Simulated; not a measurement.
# P2Fe2Se6, r2SCAN +U: a self-consistent calculation at fixed positions

Program: an electronic-structure code (development build), plane waves with its own PAW datasets. The cell is disordered. It was generated, and needn't be a real material.

## Input

Lengths are in Å, energies in eV and positions fractional. Keys for the starting density, mixing and convergence are left out.

```yaml
crystal:
  lattice:
    - [6.432936, -0.126212, -0.204451]
    - [-0.426982, 5.973123, -1.935746]
    - [-1.046156, 0.381919, 6.174984]
  atoms:
    - { symbol: P, position: [0.219379, 0.301489, 0.712609] }
    - { symbol: Fe, position: [0.414659, 0.971595, 0.886039] }
    - { symbol: Fe, position: [0.630724, 0.453077, 0.080117] }
    - { symbol: Se, position: [0.513097, 0.505693, 0.528114] }
    - { symbol: Se, position: [0.830399, 0.800962, 0.900712] }
    - { symbol: Se, position: [0.221737, 0.646136, 0.081824] }
    - { symbol: P, position: [0.947458, 0.538802, 0.52441] }
    - { symbol: Se, position: [0.574768, 0.926289, 0.412546] }
    - { symbol: Se, position: [0.032917, 0.244097, 0.137323] }
    - { symbol: Se, position: [0.019239, 0.920913, 0.390334] }
kpoints:
  mp_grid: { grid: [3, 3, 3], shift: [0.5, 0.5, 0.5] }
magnetization:
  spin_polarized: false
scf:
  occupations: { method: fermi_dirac, width: 0.0118 }
  lower_state_search: "off"
hamiltonian:
  pseudopotentials: { kind: paw }
  xc: r2scan
  hubbard:
    projectors: all-electron-ortho-atomic
    sites: [{ species: Fe, l: d, u: 5.84, j: 0.97 }]
basis:
  ecutwfc: 500
```

## Result

- Free energy: -43342.2007 eV per cell, -4334.2201 eV per atom (its zero depends on the PAW datasets)
- Energy extrapolated to zero smearing: -43342.1995 eV per cell
- Valence electrons: 138
- k-points at the start of the run: 14
- Spin: not polarised

Electrons near each atom are the smooth valence density's integral over a sphere (radii in Å: P 1.39, Fe 1.40, Se 1.40). The spheres may overlap, only waves up to 11 Å⁻¹ are summed, and the values aren't ionic charges.

| Atom | Electrons |
|---|---|
| P 1 | 4.03 |
| Fe 2 | 14.66 |
| Fe 3 | 14.70 |
| Se 4 | 14.71 |
| Se 5 | 14.77 |
| Se 6 | 14.79 |
| P 7 | 3.98 |
| Se 8 | 14.68 |
| Se 9 | 14.73 |
| Se 10 | 14.72 |

Eigenvalues of the Hubbard occupation matrices (for one spin):

- Fe 2 3d: 0.09 0.15 0.99 0.99 1.00
- Fe 3 3d: 0.10 0.17 0.99 0.99 1.00

Long-wave Fourier components of the smooth valence density, as its integral over the cell times exp(-iG·r), in electrons:

| h k l | d, Å | Re | Im |
|---|---|---|---|
| 1 0 0 | 6.256 | -7.23 | 2.13 |
| 0 1 0 | 6.068 | 2.90 | 20.0 |
| 0 0 1 | 5.946 | 14.9 | -16.8 |
| 0 1 -1 | 4.919 | -1.63 | -4.84 |
| 1 0 -1 | 4.891 | 10.3 | 8.48 |
| 1 -1 0 | 4.667 | 14.1 | 2.07 |
| 1 1 0 | 4.099 | 5.40 | -5.37 |
| 1 1 -1 | 4.027 | -0.83 | 14.5 |
| 1 0 1 | 3.896 | 7.09 | -18.3 |
| 0 1 1 | 3.792 | -13.2 | 2.46 |
| 1 -1 1 | 3.724 | -3.43 | -2.47 |
| 1 -1 -1 | 3.621 | -23.8 | -4.77 |
| 2 0 0 | 3.128 | 26.5 | -13.3 |
| 2 0 -1 | 3.065 | -1.03 | 21.0 |

This state isn't known to be the ground state.
